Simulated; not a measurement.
# AsN3, r2SCAN: a self-consistent calculation at fixed positions

Program: an electronic-structure code (development build), plane waves with its own PAW datasets. The cell is a known structure type with other elements put in, at an estimated volume. It was generated, and needn't be a real material.

## Input

Lengths are in Å, energies in eV and positions fractional. Keys for the starting density, mixing and convergence are left out.

```yaml
crystal:
  lattice:
    - [3.409309, 0.0, 0.0]
    - [0.0, 3.409309, 0.0]
    - [0.0, 0.0, 3.409309]
  atoms:
    - { symbol: As, position: [0.0, 0.0, 0.0] }
    - { symbol: "N", position: [0.0, 0.5, 0.5] }
    - { symbol: "N", position: [0.5, 0.0, 0.5] }
    - { symbol: "N", position: [0.5, 0.5, 0.0] }
kpoints:
  mp_grid: { grid: [5, 5, 5], shift: [0.0, 0.0, 0.0] }
magnetization:
  spin_polarized: false
scf:
  occupations: { method: fermi_dirac }
  lower_state_search: "off"
hamiltonian:
  pseudopotentials: { kind: paw }
  xc: r2scan
basis:
  ecutwfc: 500
```

## Result

- Free energy: -6006.1931 eV per cell, -1501.5483 eV per atom (its zero depends on the PAW datasets)
- Energy extrapolated to zero smearing: -6006.1623 eV per cell
- Valence electrons: 30
- k-points at the start of the run: 10
- Spin: not polarised

Electrons near each atom are the smooth valence density's integral over a sphere (radii in Å: As 1.40, N 1.02). The spheres may overlap, only waves up to 11 Å⁻¹ are summed, and the values aren't ionic charges.

| Atom | Electrons |
|---|---|
| As 1 | 13.71 |
| N 2 | 4.38 |
| N 3 | 4.38 |
| N 4 | 4.38 |

Long-wave Fourier components of the smooth valence density, as its integral over the cell times exp(-iG·r), in electrons:

| h k l | d, Å | Re | Im |
|---|---|---|---|
| 0 0 1 | 3.409 | 7.10 | 0.00 |
| 0 1 0 | 3.409 | 7.10 | 0.00 |
| 1 0 0 | 3.409 | 7.10 | 0.00 |
| 0 1 1 | 2.411 | 5.77 | 0.00 |
| 0 1 -1 | 2.411 | 5.77 | 0.00 |
| 1 0 1 | 2.411 | 5.77 | 0.00 |
| 1 0 -1 | 2.411 | 5.77 | 0.00 |
| 1 1 0 | 2.411 | 5.77 | 0.00 |
| 1 -1 0 | 2.411 | 5.77 | 0.00 |
| 1 1 1 | 1.968 | 12.7 | 0.00 |
| 1 1 -1 | 1.968 | 12.7 | 0.00 |
| 1 -1 1 | 1.968 | 12.7 | 0.00 |
| 1 -1 -1 | 1.968 | 12.7 | 0.00 |
| 0 0 2 | 1.705 | 10.2 | 0.00 |

This state isn't known to be the ground state.
